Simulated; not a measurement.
# LiOs2Si2, PBE: a self-consistent calculation at fixed positions

Program: an electronic-structure code (development build), plane waves with its own PAW datasets. The cell is a known structure type with other elements put in, at an estimated volume. It was generated, and needn't be a real material.

## Input

Lengths are in Å, energies in eV and positions fractional. Keys for the starting density, mixing and convergence are left out.

```yaml
crystal:
  lattice:
    - [0.0, 3.914575, 0.0]
    - [3.914575, 0.0, 0.0]
    - [1.957288, 1.957288, -4.586662]
  atoms:
    - { symbol: Li, position: [0.0, 0.0, 0.0] }
    - { symbol: Os, position: [0.75, 0.25, 0.5] }
    - { symbol: Os, position: [0.25, 0.75, 0.5] }
    - { symbol: Si, position: [0.375, 0.375, 0.25] }
    - { symbol: Si, position: [0.625, 0.625, 0.75] }
kpoints:
  mp_grid: { grid: [5, 5, 4], shift: [0.0, 0.0, 0.0] }
magnetization:
  spin_polarized: false
scf:
  occupations: { method: gaussian, width: 0.0462 }
  lower_state_search: "off"
hamiltonian:
  pseudopotentials: { kind: paw }
  xc: pbe
basis:
  ecutwfc: 420
```

## Result

- Free energy: -24245.4285 eV per cell, -4849.0857 eV per atom (its zero depends on the PAW datasets)
- Energy extrapolated to zero smearing: -24245.4263 eV per cell
- Valence electrons: 43
- k-points at the start of the run: 33
- Spin: not polarised

Electrons near each atom are the smooth valence density's integral over a sphere (radii in Å: Li 1.40, Os 1.40, Si 1.40). The spheres may overlap, only waves up to 11 Å⁻¹ are summed, and the values aren't ionic charges.

| Atom | Electrons |
|---|---|
| Li 1 | 2.73 |
| Os 2 | 15.50 |
| Os 3 | 15.50 |
| Si 4 | 4.72 |
| Si 5 | 4.72 |

Long-wave Fourier components of the smooth valence density, as its integral over the cell times exp(-iG·r), in electrons:

| h k l | d, Å | Re | Im |
|---|---|---|---|
| 0 0 1 | 4.587 | -22.6 | 0.00 |
| 0 1 0 | 3.600 | -0.35 | 0.00 |
| 0 1 1 | 3.600 | -0.35 | 0.00 |
| 1 0 0 | 3.600 | -0.35 | 0.00 |
| 1 0 1 | 3.600 | -0.35 | 0.00 |
| 1 1 1 | 2.768 | -13.2 | 0.00 |
| 1 -1 0 | 2.768 | -13.2 | 0.00 |
| 0 1 2 | 2.410 | 2.40 | 0.00 |
| 1 0 2 | 2.410 | 2.40 | 0.00 |
| 0 1 -1 | 2.410 | 2.40 | 0.00 |
| 1 0 -1 | 2.410 | 2.40 | 0.00 |
| 1 1 0 | 2.370 | 15.2 | 0.00 |
| 1 1 2 | 2.370 | 15.2 | 0.00 |
| 1 -1 1 | 2.370 | 15.2 | 0.00 |

This state isn't known to be the ground state.
